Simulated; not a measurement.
# HSnGaCa, PBE: a self-consistent calculation at fixed positions

Program: an electronic-structure code (development build), plane waves with its own PAW datasets. The cell is strained, with displaced atoms. It was generated, and needn't be a real material.

## Input

Lengths are in Å, energies in eV and positions fractional. Keys for the starting density, mixing and convergence are left out.

```yaml
crystal:
  lattice:
    - [2.360951, 3.969496, -0.045361]
    - [-2.220296, 3.888288, -0.002629]
    - [-0.048411, -0.031388, 5.057652]
  atoms:
    - { symbol: H, position: [0.684205, 0.682143, 0.973958] }
    - { symbol: Sn, position: [0.357125, 0.311722, 0.422115] }
    - { symbol: Ga, position: [0.647477, 0.664092, 0.582196] }
    - { symbol: Ca, position: [0.007241, 0.993421, 0.99963] }
kpoints:
  mp_grid: { grid: [5, 5, 4], shift: [0.0, 0.0, 0.5] }
magnetization:
  spin_polarized: false
scf:
  occupations: { method: fermi_dirac, width: 0.0183 }
  lower_state_search: "off"
hamiltonian:
  pseudopotentials: { kind: paw }
  xc: pbe
basis:
  ecutwfc: 420
```

## Result

- Free energy: -11641.0677 eV per cell, -2910.2669 eV per atom (its zero depends on the PAW datasets)
- Energy extrapolated to zero smearing: -11641.0674 eV per cell
- Valence electrons: 38
- k-points at the start of the run: 50
- Spin: not polarised

Electrons near each atom are the smooth valence density's integral over a sphere (radii in Å: H 0.66, Sn 1.40, Ga 1.40, Ca 1.40). The spheres may overlap, only waves up to 11 Å⁻¹ are summed, and the values aren't ionic charges.

| Atom | Electrons |
|---|---|
| H 1 | 0.59 |
| Sn 2 | 12.33 |
| Ga 3 | 11.96 |
| Ca 4 | 8.30 |

Long-wave Fourier components of the smooth valence density, as its integral over the cell times exp(-iG·r), in electrons:

| h k l | d, Å | Re | Im |
|---|---|---|---|
| 0 0 1 | 5.057 | -11.1 | 0.37 |
| 1 0 0 | 4.018 | -6.10 | 0.86 |
| 1 1 0 | 3.927 | -2.65 | -1.45 |
| 0 1 0 | 3.896 | -2.75 | 0.63 |
| 1 0 -1 | 3.180 | 22.1 | 0.09 |
| 1 1 -1 | 3.119 | 4.09 | 0.27 |
| 1 0 1 | 3.112 | 8.00 | -0.53 |
| 0 1 1 | 3.101 | 4.63 | -0.02 |
| 1 1 1 | 3.084 | 19.5 | 0.60 |
| 0 1 -1 | 3.071 | 19.8 | 1.68 |
| 0 0 2 | 2.528 | 13.5 | -1.14 |
| 2 1 0 | 2.308 | 18.4 | 0.56 |
| 1 -1 0 | 2.289 | 18.3 | -1.31 |
| 1 2 0 | 2.239 | 18.0 | 1.86 |

This state isn't known to be the ground state.
